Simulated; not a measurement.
# Pb2Gd2Te2, PBE: a self-consistent calculation at fixed positions

Program: an electronic-structure code (development build), plane waves with its own PAW datasets. The cell is a known structure type with other elements put in, then strained and with its atoms displaced. It was generated, and needn't be a real material.

## Input

Lengths are in Å, energies in eV and positions fractional. Keys for the starting density, mixing and convergence are left out.

```yaml
crystal:
  lattice:
    - [4.152549, 0.031123, -0.039013]
    - [0.031123, 4.44909, 0.009544]
    - [-0.082546, 0.020193, 9.592401]
  atoms:
    - { symbol: Pb, position: [0.975159, 0.058297, 0.94355] }
    - { symbol: Pb, position: [0.466237, 0.395633, 0.005178] }
    - { symbol: Gd, position: [0.023307, 0.520419, 0.285451] }
    - { symbol: Gd, position: [0.482408, 0.045083, 0.715504] }
    - { symbol: Te, position: [0.971313, 0.472049, 0.611018] }
    - { symbol: Te, position: [0.454341, 0.05881, 0.364978] }
kpoints:
  mp_grid: { grid: [4, 4, 2], shift: [0.5, 0.5, 0.5] }
magnetization:
  spin_polarized: false
scf:
  occupations: { method: fermi_dirac }
  lower_state_search: "off"
hamiltonian:
  pseudopotentials: { kind: paw }
  xc: pbe
basis:
  ecutwfc: 420
```

## Result

- Free energy: -56426.4516 eV per cell, -9404.4086 eV per atom (its zero depends on the PAW datasets)
- Energy extrapolated to zero smearing: -56425.5994 eV per cell
- Valence electrons: 96
- k-points at the start of the run: 16
- Spin: not polarised

Electrons near each atom are the smooth valence density's integral over a sphere (radii in Å: Pb 1.40, Gd 1.40, Te 1.40). The spheres may overlap, only waves up to 11 Å⁻¹ are summed, and the values aren't ionic charges.

| Atom | Electrons |
|---|---|
| Pb 1 | 12.31 |
| Pb 2 | 12.27 |
| Gd 3 | 15.86 |
| Gd 4 | 15.92 |
| Te 5 | 14.21 |
| Te 6 | 14.23 |

Long-wave Fourier components of the smooth valence density, as its integral over the cell times exp(-iG·r), in electrons:

| h k l | d, Å | Re | Im |
|---|---|---|---|
| 0 0 1 | 9.591 | -3.63 | 2.51 |
| 0 0 2 | 4.796 | -6.19 | 6.52 |
| 0 1 0 | 4.449 | 0.38 | -18.6 |
| 1 0 0 | 4.152 | 0.30 | -5.17 |
| 0 1 1 | 4.043 | 6.92 | 8.11 |
| 0 1 -1 | 4.029 | -1.71 | -16.8 |
| 1 0 -1 | 3.835 | 2.83 | 6.10 |
| 1 0 1 | 3.785 | -6.64 | -4.73 |
| 0 1 2 | 3.269 | -1.84 | 9.92 |
| 0 1 -2 | 3.254 | -4.89 | -20.6 |
| 0 0 3 | 3.197 | 38.5 | 9.05 |
| 1 0 -2 | 3.167 | -2.60 | 6.55 |
| 1 0 2 | 3.111 | 4.92 | -1.49 |
| 1 1 0 | 3.058 | -26.9 | 6.45 |

This state isn't known to be the ground state.
